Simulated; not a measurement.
# AuNaBa4O8, PBE: a self-consistent calculation at fixed positions

Program: an electronic-structure code (development build), plane waves with its own PAW datasets. The cell is strained, with displaced atoms. It was generated, and needn't be a real material.

## Input

Lengths are in Å, energies in eV and positions fractional. Keys for the starting density, mixing and convergence are left out.

```yaml
crystal:
  lattice:
    - [0.124226, 6.106901, -0.076941]
    - [6.076635, 0.124226, -0.046172]
    - [3.160261, 3.215266, -7.624619]
  atoms:
    - { symbol: Au, position: [0.995333, 0.00754, 0.997292] }
    - { symbol: Na, position: [0.493203, 0.492928, 0.002714] }
    - { symbol: Ba, position: [0.621908, 0.099859, 0.767735] }
    - { symbol: Ba, position: [0.115757, 0.608772, 0.760266] }
    - { symbol: Ba, position: [0.383519, 0.898904, 0.232132] }
    - { symbol: Ba, position: [0.879001, 0.387344, 0.239451] }
    - { symbol: O, position: [0.363071, 0.36022, 0.296777] }
    - { symbol: O, position: [0.652786, 0.650719, 0.696455] }
    - { symbol: O, position: [0.248589, 0.253686, 0.483106] }
    - { symbol: O, position: [0.744717, 0.748632, 0.512899] }
    - { symbol: O, position: [0.239955, 0.235326, 0.001095] }
    - { symbol: O, position: [0.228166, 0.759136, 0.008254] }
    - { symbol: O, position: [0.785511, 0.758659, 0.989751] }
    - { symbol: O, position: [0.764912, 0.242041, 0.989389] }
kpoints:
  mp_grid: { grid: [3, 3, 3], shift: [0.5, 0.0, 0.5] }
magnetization:
  spin_polarized: false
scf:
  occupations: { method: fermi_dirac }
  lower_state_search: "off"
hamiltonian:
  pseudopotentials: { kind: paw }
  xc: pbe
basis:
  ecutwfc: 420
```

## Result

- Free energy: -42975.5506 eV per cell, -3069.6822 eV per atom (its zero depends on the PAW datasets)
- Energy extrapolated to zero smearing: -42975.5167 eV per cell
- Valence electrons: 116
- k-points at the start of the run: 14
- Spin: not polarised

Electrons near each atom are the smooth valence density's integral over a sphere (radii in Å: Au 1.40, Na 1.40, Ba 1.40, O 0.95). The spheres may overlap, only waves up to 11 Å⁻¹ are summed, and the values aren't ionic charges.

| Atom | Electrons |
|---|---|
| Au 1 | 18.21 |
| Na 2 | 8.61 |
| Ba 3 | 7.35 |
| Ba 4 | 7.35 |
| Ba 5 | 7.35 |
| Ba 6 | 7.34 |
| O 7 | 5.71 |
| O 8 | 5.74 |
| O 9 | 5.64 |
| O 10 | 5.67 |
| O 11 | 5.60 |
| O 12 | 5.61 |
| O 13 | 5.61 |
| O 14 | 5.66 |

Long-wave Fourier components of the smooth valence density, as its integral over the cell times exp(-iG·r), in electrons:

| h k l | d, Å | Re | Im |
|---|---|---|---|
| 0 0 1 | 7.561 | 37.0 | 0.36 |
| 1 0 1 | 5.709 | 2.30 | 1.00 |
| 0 1 1 | 5.664 | 2.46 | -0.68 |
| 1 0 0 | 5.609 | 4.09 | 0.69 |
| 0 1 0 | 5.606 | 3.06 | -0.96 |
| 1 1 1 | 4.394 | 21.0 | 0.55 |
| 1 -1 0 | 4.220 | 21.1 | 0.11 |
| 1 0 2 | 3.935 | 18.0 | 0.57 |
| 0 1 2 | 3.907 | 20.1 | -0.07 |
| 0 1 -1 | 3.851 | 19.0 | -1.84 |
| 1 1 2 | 3.848 | 7.03 | 0.73 |
| 1 0 -1 | 3.839 | 20.2 | -1.33 |
| 0 0 2 | 3.780 | 23.8 | 0.84 |
| 1 1 0 | 3.752 | 5.41 | 1.25 |

This state isn't known to be the ground state.
